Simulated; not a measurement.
# Cs6Tm2, r2SCAN: a self-consistent calculation at fixed positions

Program: an electronic-structure code (development build), plane waves with its own PAW datasets. The cell is a known structure type with other elements put in, at an estimated volume. It was generated, and needn't be a real material.

## Input

Lengths are in Å, energies in eV and positions fractional. Keys for the starting density, mixing and convergence are left out.

```yaml
crystal:
  lattice:
    - [7.79171, 0.0, 0.0]
    - [0.0, 6.548654, 0.0]
    - [0.0, 0.0, 6.370336]
  atoms:
    - { symbol: Cs, position: [0.0, 0.5, 0.345] }
    - { symbol: Cs, position: [0.5, 0.0, 0.655] }
    - { symbol: Cs, position: [0.25, 0.0, 0.155] }
    - { symbol: Cs, position: [0.75, 0.0, 0.155] }
    - { symbol: Cs, position: [0.75, 0.5, 0.845] }
    - { symbol: Cs, position: [0.25, 0.5, 0.845] }
    - { symbol: Tm, position: [0.0, 0.0, 0.655] }
    - { symbol: Tm, position: [0.5, 0.5, 0.345] }
kpoints:
  mp_grid: { grid: [3, 3, 3], shift: [0.5, 0.0, 0.5] }
magnetization:
  spin_polarized: false
scf:
  occupations: { method: methfessel_paxton, width: 0.0274 }
hamiltonian:
  pseudopotentials: { kind: paw }
  xc: r2scan
basis:
  ecutwfc: 500
```

## Result

- Free energy: -59951.9637 eV per cell, -7493.9955 eV per atom (its zero depends on the PAW datasets)
- Energy extrapolated to zero smearing: -59951.9650 eV per cell
- Valence electrons: 100
- k-points at the start of the run: 14 (the crystal's symmetry wasn't imposed)
- Spin: not polarised

Electrons near each atom are the smooth valence density's integral over a sphere (radii in Å: Cs 1.40, Tm 1.40). The spheres may overlap, only waves up to 11 Å⁻¹ are summed, and the values aren't ionic charges.

| Atom | Electrons |
|---|---|
| Cs 1 | 6.74 |
| Cs 2 | 6.74 |
| Cs 3 | 6.74 |
| Cs 4 | 6.74 |
| Cs 5 | 6.74 |
| Cs 6 | 6.74 |
| Tm 7 | 20.91 |
| Tm 8 | 20.91 |

Long-wave Fourier components of the smooth valence density, as its integral over the cell times exp(-iG·r), in electrons:

| h k l | d, Å | Re | Im |
|---|---|---|---|
| 0 0 1 | 6.370 | -15.7 | 0.00 |
| 1 1 0 | 5.013 | 27.6 | 0.00 |
| 1 -1 0 | 5.013 | 27.6 | 0.00 |
| 1 0 1 | 4.932 | 0.00 | 22.9 |
| 1 0 -1 | 4.932 | 0.00 | -22.9 |
| 0 1 1 | 4.566 | 0.00 | 22.7 |
| 0 1 -1 | 4.566 | 0.00 | -22.7 |
| 1 1 1 | 3.940 | -15.1 | 0.00 |
| 1 1 -1 | 3.940 | -15.1 | 0.00 |
| 1 -1 1 | 3.940 | -15.1 | 0.00 |
| 1 -1 -1 | 3.940 | -15.1 | 0.00 |
| 2 0 0 | 3.896 | 26.8 | 0.00 |
| 2 0 1 | 3.324 | -30.3 | 0.00 |
| 2 0 -1 | 3.324 | -30.3 | 0.00 |

This state isn't known to be the ground state.
